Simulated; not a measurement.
# Ni2RhAu, PBEsol: a self-consistent calculation at fixed positions

Program: an electronic-structure code (development build), plane waves with its own PAW datasets. The cell is a known structure type with other elements put in, at an estimated volume, with no exact symmetry. It was generated, and needn't be a real material.

## Input

Lengths are in Å, energies in eV and positions fractional. Keys for the starting density, mixing and convergence are left out.

```yaml
crystal:
  lattice:
    - [0.05721715, 3.20413878, 3.07480229]
    - [3.21896496, 0.20967572, 3.03751244]
    - [3.12596159, 3.14936381, 0.04686695]
  atoms:
    - { symbol: Ni, position: [0.997134757, 0.012216896, 0.007968433], spin: 1.77, spin_axis: [0.0, 0.0, 1.0] }
    - { symbol: Ni, position: [0.262781712, 0.244110674, 0.257526914], spin: 1.77, spin_axis: [0.86603, 0.0, 0.5] }
    - { symbol: Rh, position: [0.490578148, 0.511889145, 0.497861596] }
    - { symbol: Au, position: [0.756961162, 0.748305361, 0.755516303] }
kpoints:
  mp_grid: { grid: [5, 5, 5], shift: [0.0, 0.0, 0.0] }
magnetization:
  noncollinear: true
  spin_orbit: false
scf:
  occupations: { method: gaussian, width: 0.0539 }
hamiltonian:
  pseudopotentials: { kind: paw }
  xc: pbesol
basis:
  ecutwfc: 420
```

## Result

The moments were held by a constraint that the input above leaves out: spin_locking {"lock_directions": true}.

- Free energy: -30954.2220 eV per cell, -7738.5555 eV per atom (its zero depends on the PAW datasets)
- Energy extrapolated to zero smearing: -30954.2174 eV per cell
- Valence electrons: 72
- k-points at the start of the run: 63
- Spin: spinor wavefunctions
- Total spin moment of the cell: about (1.1, 0.0, 1.6) μB

Electrons near each atom are the smooth valence density's integral over a sphere (radii in Å: Ni 1.38, Rh 1.40, Au 1.40). The spheres may overlap, only waves up to 11 Å⁻¹ are summed, and the values aren't ionic charges. The spin moments are the program's own, under a smooth weight round each atom that overlaps its neighbours', so an atom can show some of a neighbour's spin and they needn't add up to the total.

| Atom | Electrons | Spin moment (x, y, z), μB |
|---|---|---|
| Ni 1 | 17.46 | 0.01, 0.00, 0.64 |
| Ni 2 | 17.44 | 0.65, 0.00, 0.38 |
| Rh 3 | 16.19 | 0.35, 0.00, 0.48 |
| Au 4 | 18.01 | 0.03, 0.00, 0.05 |

Long-wave Fourier components of the smooth valence density, as its integral over the cell times exp(-iG·r), in electrons:

| h k l | d, Å | Re | Im |
|---|---|---|---|
| 1 1 1 | 3.681 | 2.77 | -0.45 |
| 1 0 0 | 3.573 | 1.93 | -1.68 |
| 0 1 0 | 3.499 | 2.93 | -1.54 |
| 0 0 1 | 3.479 | 2.31 | -2.23 |
| 0 1 1 | 3.143 | -1.20 | -2.01 |
| 1 0 1 | 3.067 | -0.93 | 3.04 |
| 1 1 0 | 3.030 | -1.03 | 0.01 |
| 2 1 1 | 2.219 | 38.4 | -3.43 |
| 1 1 2 | 2.214 | 38.2 | -4.10 |
| 1 2 1 | 2.211 | 38.2 | -3.75 |
| 1 -1 0 | 2.176 | 37.6 | 0.32 |
| 1 0 -1 | 2.154 | 37.4 | 0.66 |
| 0 1 -1 | 2.097 | 36.3 | 0.34 |
| 1 2 2 | 1.919 | 3.20 | -5.52 |
